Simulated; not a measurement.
# H8F2N2, r2SCAN: a self-consistent calculation at fixed positions

Program: an electronic-structure code (development build), plane waves with its own PAW datasets. The cell is strained, with displaced atoms. It was generated, and needn't be a real material.

## Input

Lengths are in Å, energies in eV and positions fractional. Keys for the starting density, mixing and convergence are left out.

```yaml
crystal:
  lattice:
    - [2.211395, 3.793388, 0.146652]
    - [-2.123216, 3.742477, 0.053866]
    - [0.149739, 0.186829, 7.266915]
  atoms:
    - { symbol: H, position: [0.458113, 0.090284, 0.437606] }
    - { symbol: H, position: [0.913861, 0.544624, 0.930483] }
    - { symbol: H, position: [0.47435, 0.447721, 0.418845] }
    - { symbol: H, position: [0.529923, 0.924825, 0.927938] }
    - { symbol: H, position: [0.095787, 0.452285, 0.424433] }
    - { symbol: H, position: [0.539366, 0.532022, 0.926156] }
    - { symbol: H, position: [0.349099, 0.314187, 0.223294] }
    - { symbol: H, position: [0.648921, 0.675076, 0.719524] }
    - { symbol: F, position: [0.325791, 0.350629, 0.999035] }
    - { symbol: F, position: [0.665524, 0.653132, 0.513562] }
    - { symbol: "N", position: [0.337791, 0.322687, 0.376493] }
    - { symbol: "N", position: [0.663584, 0.680229, 0.879214] }
kpoints:
  mp_grid: { grid: [5, 5, 3], shift: [0.5, 0.0, 0.0] }
magnetization:
  spin_polarized: false
scf:
  occupations: { method: fermi_dirac }
  lower_state_search: "off"
hamiltonian:
  pseudopotentials: { kind: paw }
  xc: r2scan
basis:
  ecutwfc: 500
```

## Result

- Free energy: -2521.3963 eV per cell, -210.1164 eV per atom (its zero depends on the PAW datasets)
- Energy extrapolated to zero smearing: -2521.3963 eV per cell
- Valence electrons: 32
- k-points at the start of the run: 38
- Spin: not polarised

Electrons near each atom are the smooth valence density's integral over a sphere (radii in Å: H 0.66, F 0.96, N 1.02). The spheres may overlap, only waves up to 11 Å⁻¹ are summed, and the values aren't ionic charges.

| Atom | Electrons |
|---|---|
| H 1 | 1.03 |
| H 2 | 0.91 |
| H 3 | 0.89 |
| H 4 | 1.05 |
| H 5 | 1.06 |
| H 6 | 0.88 |
| H 7 | 0.79 |
| H 8 | 0.73 |
| F 9 | 6.74 |
| F 10 | 6.74 |
| N 11 | 5.74 |
| N 12 | 5.63 |

Long-wave Fourier components of the smooth valence density, as its integral over the cell times exp(-iG·r), in electrons:

| h k l | d, Å | Re | Im |
|---|---|---|---|
| 0 0 1 | 7.255 | 0.11 | 0.59 |
| 1 0 0 | 3.790 | -12.3 | -0.17 |
| 1 1 0 | 3.763 | -11.6 | 0.00 |
| 0 1 0 | 3.719 | -12.4 | 0.00 |
| 0 0 2 | 3.627 | 13.5 | 9.48 |
| 1 0 1 | 3.448 | -6.15 | -4.99 |
| 1 1 1 | 3.413 | 6.20 | 4.85 |
| 0 1 -1 | 3.323 | 6.56 | -3.45 |
| 0 1 1 | 3.296 | -6.75 | -3.86 |
| 1 0 -1 | 3.277 | 6.54 | -4.47 |
| 1 1 -1 | 3.272 | -6.51 | 5.29 |
| 1 0 2 | 2.705 | -4.40 | -3.77 |
| 1 1 2 | 2.682 | -5.80 | -3.84 |
| 0 1 -2 | 2.610 | -6.95 | 3.05 |

This state isn't known to be the ground state.
